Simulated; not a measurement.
# KCl, r2SCAN: a self-consistent calculation at fixed positions

Program: an electronic-structure code (development build), plane waves with its own PAW datasets. The cell is a known structure type with other elements put in, then strained and with its atoms displaced. It was generated, and needn't be a real material.

## Input

Lengths are in Å, energies in eV and positions fractional. Keys for the starting density, mixing and convergence are left out.

```yaml
crystal:
  lattice:
    - [0.091699, 3.091885, 2.994665]
    - [3.276994, -0.085975, 3.172338]
    - [3.272905, 3.265469, -0.081886]
  atoms:
    - { symbol: K, position: [0.524421, 0.48048, 0.4871] }
    - { symbol: Cl, position: [0.028573, 0.961973, 0.045501] }
kpoints:
  mp_grid: { grid: [5, 5, 5], shift: [0.0, 0.5, 0.0] }
magnetization:
  spin_polarized: false
scf:
  occupations: { method: fermi_dirac, width: 0.0443 }
  lower_state_search: "off"
hamiltonian:
  pseudopotentials: { kind: paw }
  xc: r2scan
basis:
  ecutwfc: 500
```

## Result

- Free energy: -2630.4190 eV per cell, -1315.2095 eV per atom (its zero depends on the PAW datasets)
- Energy extrapolated to zero smearing: -2630.4190 eV per cell
- Valence electrons: 16
- k-points at the start of the run: 63
- Spin: not polarised

Electrons near each atom are the smooth valence density's integral over a sphere (radii in Å: K 1.40, Cl 1.28). The spheres may overlap, only waves up to 11 Å⁻¹ are summed, and the values aren't ionic charges.

| Atom | Electrons |
|---|---|
| K 1 | 7.83 |
| Cl 2 | 6.23 |

Long-wave Fourier components of the smooth valence density, as its integral over the cell times exp(-iG·r), in electrons:

| h k l | d, Å | Re | Im |
|---|---|---|---|
| 0 1 0 | 3.788 | -1.41 | 0.38 |
| 0 0 1 | 3.778 | -1.50 | -1.81 |
| 1 1 1 | 3.649 | -1.47 | -1.32 |
| 1 0 0 | 3.512 | -1.40 | 0.10 |
| 0 1 1 | 3.227 | 9.21 | 0.90 |
| 1 0 1 | 3.212 | 8.85 | -2.16 |
| 1 1 0 | 3.115 | 8.98 | 0.07 |
| 0 1 -1 | 2.335 | 5.66 | 1.24 |
| 1 1 2 | 2.311 | 5.54 | -0.55 |
| 1 2 1 | 2.278 | 5.64 | 0.66 |
| 1 -1 0 | 2.244 | 5.23 | -1.77 |
| 1 0 -1 | 2.207 | 5.24 | -0.61 |
| 2 1 1 | 2.150 | 4.90 | -1.02 |
| 1 0 2 | 1.989 | -1.98 | -0.92 |

This state isn't known to be the ground state.
